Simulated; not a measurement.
# Ge4P2, r2SCAN: a self-consistent calculation at fixed positions

Program: an electronic-structure code (development build), plane waves with its own PAW datasets. The cell is a known structure type with other elements put in, at an estimated volume. It was generated, and needn't be a real material.

## Input

Lengths are in Å, energies in eV and positions fractional. Keys for the starting density, mixing and convergence are left out.

```yaml
crystal:
  lattice:
    - [0.0, 3.896355, 0.0]
    - [3.896355, 0.0, 0.0]
    - [1.948177, 1.948177, -6.56272]
  atoms:
    - { symbol: Ge, position: [0.415, 0.415, 0.17] }
    - { symbol: Ge, position: [0.165, 0.665, 0.67] }
    - { symbol: Ge, position: [0.335, 0.835, 0.33] }
    - { symbol: Ge, position: [0.585, 0.585, 0.83] }
    - { symbol: P, position: [0.0, 0.0, 0.0] }
    - { symbol: P, position: [0.75, 0.25, 0.5] }
kpoints:
  mp_grid: { grid: [5, 5, 3], shift: [0.5, 0.5, 0.5] }
magnetization:
  spin_polarized: false
scf:
  occupations: { method: gaussian, width: 0.0221 }
  lower_state_search: "off"
hamiltonian:
  pseudopotentials: { kind: paw }
  xc: r2scan
basis:
  ecutwfc: 500
```

## Result

- Free energy: -18723.0026 eV per cell, -3120.5004 eV per atom (its zero depends on the PAW datasets)
- Energy extrapolated to zero smearing: -18723.0020 eV per cell
- Valence electrons: 66
- k-points at the start of the run: 24
- Spin: not polarised

Electrons near each atom are the smooth valence density's integral over a sphere (radii in Å: Ge 1.40, P 1.39). The spheres may overlap, only waves up to 11 Å⁻¹ are summed, and the values aren't ionic charges.

| Atom | Electrons |
|---|---|
| Ge 1 | 13.44 |
| Ge 2 | 13.44 |
| Ge 3 | 13.44 |
| Ge 4 | 13.44 |
| P 5 | 4.26 |
| P 6 | 4.26 |

Long-wave Fourier components of the smooth valence density, as its integral over the cell times exp(-iG·r), in electrons:

| h k l | d, Å | Re | Im |
|---|---|---|---|
| 0 1 0 | 3.735 | -16.0 | 16.0 |
| 0 1 1 | 3.735 | -16.0 | -16.0 |
| 1 0 0 | 3.735 | -16.0 | -16.0 |
| 1 0 1 | 3.735 | -16.0 | 16.0 |
| 0 0 2 | 3.281 | -17.5 | 0.00 |
| 0 1 2 | 2.910 | 2.27 | -2.27 |
| 0 1 -1 | 2.910 | 2.26 | 2.26 |
| 1 0 2 | 2.910 | 2.27 | 2.27 |
| 1 0 -1 | 2.910 | 2.26 | -2.26 |
| 1 1 2 | 2.540 | 19.0 | 0.00 |
| 1 1 0 | 2.540 | 19.0 | 0.00 |
| 1 -1 1 | 2.540 | 19.0 | 0.00 |
| 1 -1 -1 | 2.540 | 19.0 | 0.00 |
| 0 1 3 | 2.177 | 14.4 | 14.4 |

This state isn't known to be the ground state.
